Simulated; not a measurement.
# Ru2Tl4, a composed functional: a self-consistent calculation at fixed positions

Program: an electronic-structure code (development build), plane waves with its own PAW datasets. The cell is a known structure type with other elements put in, then strained and with its atoms displaced. It was generated, and needn't be a real material.

## Input

Lengths are in Å, energies in eV and positions fractional. Keys for the starting density, mixing and convergence are left out.

```yaml
crystal:
  lattice:
    - [5.885489, -0.019975, 0.051505]
    - [-0.022483, 6.749387, 0.009551]
    - [0.027836, 0.004586, 3.236359]
  atoms:
    - { symbol: Ru, position: [0.065283, 0.938938, 0.062934] }
    - { symbol: Ru, position: [0.482032, 0.493897, 0.644238] }
    - { symbol: Tl, position: [0.161225, 0.372745, 0.007612] }
    - { symbol: Tl, position: [0.875171, 0.57927, 0.872234] }
    - { symbol: Tl, position: [0.702419, 0.137421, 0.53159] }
    - { symbol: Tl, position: [0.355847, 0.894129, 0.574228] }
kpoints:
  mp_grid: { grid: [2, 2, 4], shift: [0, 0, 0] }
magnetization:
  spin_polarized: false
scf:
  occupations: { method: fermi_dirac }
hamiltonian:
  pseudopotentials: { kind: paw }
  xc: { preset: r2scan0, exx: 0.064 }
basis:
  ecutwfc: 500
```

## Result

The hybrid ran on the mesh above. Its free energy and density were then corrected to a 3×3×6 mesh, by adding the change that an r2SCAN run showed between the two meshes.

- Free energy: -57602.8691 eV per cell, -9600.4782 eV per atom (its zero depends on the PAW datasets)
- Valence electrons: 84
- k-points at the start of the run: 12
- Spin: not polarised

Electrons near each atom are the smooth valence density's integral over a sphere (radii in Å: Ru 1.40, Tl 1.40). The spheres may overlap, only waves up to 11 Å⁻¹ are summed, and the values aren't ionic charges.

| Atom | Electrons |
|---|---|
| Ru 1 | 15.37 |
| Ru 2 | 15.30 |
| Tl 3 | 11.88 |
| Tl 4 | 11.78 |
| Tl 5 | 11.42 |
| Tl 6 | 11.79 |

Long-wave Fourier components of the smooth valence density, as its integral over the cell times exp(-iG·r), in electrons:

| h k l | d, Å | Re | Im |
|---|---|---|---|
| 0 1 0 | 6.749 | -2.59 | 0.55 |
| 1 0 0 | 5.885 | 2.41 | -6.85 |
| 1 -1 0 | 4.450 | 3.21 | -6.51 |
| 1 1 0 | 4.421 | 11.9 | -0.59 |
| 0 2 0 | 3.375 | 23.0 | 9.45 |
| 0 0 1 | 3.236 | 1.89 | 14.0 |
| 2 0 0 | 2.942 | 5.69 | -1.50 |
| 1 -2 0 | 2.936 | -25.2 | -6.13 |
| 0 1 1 | 2.921 | -5.58 | -9.40 |
| 1 2 0 | 2.919 | 22.5 | -0.59 |
| 0 1 -1 | 2.915 | -2.18 | 13.9 |
| 1 0 1 | 2.857 | 22.6 | -16.2 |
| 1 0 -1 | 2.815 | 28.4 | 2.81 |
| 2 -1 0 | 2.704 | 5.01 | -13.7 |

This state isn't known to be the ground state.
